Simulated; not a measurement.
# Ga4Au4Ca4Ge2CeAg2, PBE: a self-consistent calculation at fixed positions

Program: an electronic-structure code (development build), plane waves with its own PAW datasets. The cell is a stack of two films. It was generated, and needn't be a real material.

## Input

Lengths are in Å, energies in eV and positions fractional. Keys for the starting density, mixing and convergence are left out.

```yaml
crystal:
  lattice:
    - [9.909301, -0.022382, -0.005142]
    - [-0.551548, 4.440594, 0.01215]
    - [-0.004834, 0.024802, 9.310466]
  atoms:
    - { symbol: Ga, position: [0.356428, 0.067922, 0.266335] }
    - { symbol: Ga, position: [0.684137, 0.60561, 0.494294] }
    - { symbol: Ga, position: [0.766068, 0.119095, 0.170149] }
    - { symbol: Ga, position: [0.094891, 0.599024, 0.415538] }
    - { symbol: Au, position: [0.592859, 0.081256, 0.401205] }
    - { symbol: Au, position: [0.272485, 0.573087, 0.138609] }
    - { symbol: Au, position: [0.157497, 0.107294, 0.526901] }
    - { symbol: Au, position: [0.886508, 0.628943, 0.24057] }
    - { symbol: Ca, position: [0.061748, 0.069062, 0.115024] }
    - { symbol: Ca, position: [0.556786, 0.58296, 0.138696] }
    - { symbol: Ca, position: [0.89417, 0.098372, 0.520741] }
    - { symbol: Ca, position: [0.376632, 0.598737, 0.546415] }
    - { symbol: Ge, position: [0.112745, 0.956847, 0.754951] }
    - { symbol: Ge, position: [0.511506, 0.637358, 0.839071] }
    - { symbol: Ce, position: [0.82701, 0.274446, 0.810974] }
    - { symbol: Ag, position: [0.419217, 0.02501, 0.734812] }
    - { symbol: Ag, position: [0.198671, 0.4735, 0.880913] }
kpoints:
  mp_grid: { grid: [2, 4, 2], shift: [0.5, 0.0, 0.5] }
magnetization:
  spin_polarized: false
scf:
  occupations: { method: fermi_dirac }
  lower_state_search: "off"
hamiltonian:
  pseudopotentials: { kind: paw }
  xc: pbe
basis:
  ecutwfc: 420
```

## Result

- Free energy: -105345.9046 eV per cell, -6196.8179 eV per atom (its zero depends on the PAW datasets)
- Energy extrapolated to zero smearing: -105345.6048 eV per cell
- Valence electrons: 246
- k-points at the start of the run: 8
- Spin: not polarised

Electrons near each atom are the smooth valence density's integral over a sphere (radii in Å: Ga 1.40, Au 1.40, Ca 1.40, Ge 1.40, Ce 1.40, Ag 1.40). The spheres may overlap, only waves up to 11 Å⁻¹ are summed, and the values aren't ionic charges.

| Atom | Electrons |
|---|---|
| Ga 1 | 11.94 |
| Ga 2 | 11.99 |
| Ga 3 | 12.04 |
| Ga 4 | 12.07 |
| Au 5 | 17.93 |
| Au 6 | 17.95 |
| Au 7 | 18.18 |
| Au 8 | 17.94 |
| Ca 9 | 8.50 |
| Ca 10 | 8.48 |
| Ca 11 | 8.65 |
| Ca 12 | 8.57 |
| Ge 13 | 13.10 |
| Ge 14 | 12.93 |
| Ce 15 | 9.24 |
| Ag 16 | 18.18 |
| Ag 17 | 18.12 |

Long-wave Fourier components of the smooth valence density, as its integral over the cell times exp(-iG·r), in electrons:

| h k l | d, Å | Re | Im |
|---|---|---|---|
| 1 0 0 | 9.831 | -2.98 | -29.6 |
| 0 0 1 | 9.310 | -20.2 | -13.5 |
| 1 0 -1 | 6.761 | -24.9 | -2.17 |
| 1 0 1 | 6.759 | 24.5 | -18.3 |
| 2 0 0 | 4.915 | -11.7 | -12.6 |
| 0 0 2 | 4.655 | -22.3 | 4.36 |
| 0 1 0 | 4.439 | 4.31 | 2.21 |
| 2 0 -1 | 4.348 | -18.6 | 2.52 |
| 2 0 1 | 4.346 | 0.99 | 31.3 |
| 1 -1 0 | 4.251 | -5.53 | 10.7 |
| 1 0 -2 | 4.208 | 12.5 | 8.42 |
| 1 0 2 | 4.207 | 6.13 | -5.87 |
| 0 1 1 | 4.015 | -22.0 | 16.0 |
| 0 1 -1 | 3.999 | -32.8 | -5.31 |

This state isn't known to be the ground state.
